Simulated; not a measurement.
# SeBi2O2, HSE06 with spin-orbit coupling: a self-consistent calculation at fixed positions

Program: an electronic-structure code (development build), plane waves with its own PAW datasets. The cell matches entry 1541953 of the Crystallography Open Database, at 1.036 times its volume per atom.

## Input

Lengths are in Å, energies in eV and positions fractional. Keys for the starting density, mixing and convergence are left out.

```yaml
crystal:
  lattice:
    - [0.0, 3.937709, 0.0]
    - [3.937709, 0.0, 0.0]
    - [1.968854, 1.968854, -6.179804]
  atoms:
    - { symbol: Se, position: [0.0, 0.0, 0.0] }
    - { symbol: Bi, position: [0.353, 0.353, 0.294] }
    - { symbol: Bi, position: [0.647, 0.647, 0.706] }
    - { symbol: O, position: [0.5, 0.0, 0.0] }
    - { symbol: O, position: [0.0, 0.5, 0.0] }
kpoints:
  mp_grid: { grid: [3, 3, 2], shift: [0, 0, 0] }
magnetization:
  noncollinear: true
  spin_orbit: true
scf:
  occupations: { method: fermi_dirac, width: 0.1222 }
hamiltonian:
  pseudopotentials: { kind: paw_fr }
  xc: hse06
basis:
  ecutwfc: 420
```

## Result

The hybrid ran on the mesh above. Its free energy and density were then corrected to a 5×5×3 mesh, by adding the change that a PBE run showed between the two meshes.

- Free energy: -31423.5927 eV per cell, -6284.7185 eV per atom (its zero depends on the PAW datasets)
- Valence electrons: 58
- k-points at the start of the run: 8
- Spin: spinor wavefunctions, with every site's spin moment under 0.01 μB

Electrons near each atom are the smooth valence density's integral over a sphere (radii in Å: Se 1.40, Bi 1.40, O 0.95). The spheres may overlap, only waves up to 11 Å⁻¹ are summed, and the values aren't ionic charges.

| Atom | Electrons |
|---|---|
| Se 1 | 15.52 |
| Bi 2 | 12.66 |
| Bi 3 | 12.66 |
| O 4 | 5.72 |
| O 5 | 5.72 |

Long-wave Fourier components of the smooth valence density, as its integral over the cell times exp(-iG·r), in electrons:

| h k l | d, Å | Re | Im |
|---|---|---|---|
| 0 0 1 | 6.180 | 18.6 | 0.00 |
| 0 1 0 | 3.752 | 0.62 | 0.00 |
| 0 1 1 | 3.752 | 0.61 | 0.00 |
| 1 0 0 | 3.752 | 0.62 | 0.00 |
| 1 0 1 | 3.752 | 0.61 | 0.00 |
| 0 0 2 | 3.090 | 5.93 | 0.00 |
| 0 1 2 | 2.847 | 24.1 | 0.00 |
| 1 0 2 | 2.847 | 24.1 | 0.00 |
| 0 1 -1 | 2.847 | 24.1 | 0.00 |
| 1 0 -1 | 2.847 | 24.1 | 0.00 |
| 1 -1 0 | 2.784 | 16.3 | 0.00 |
| 1 1 1 | 2.784 | 16.3 | 0.00 |
| 1 -1 1 | 2.539 | -1.77 | 0.00 |
| 1 -1 -1 | 2.539 | -1.77 | 0.00 |

This state isn't known to be the ground state.
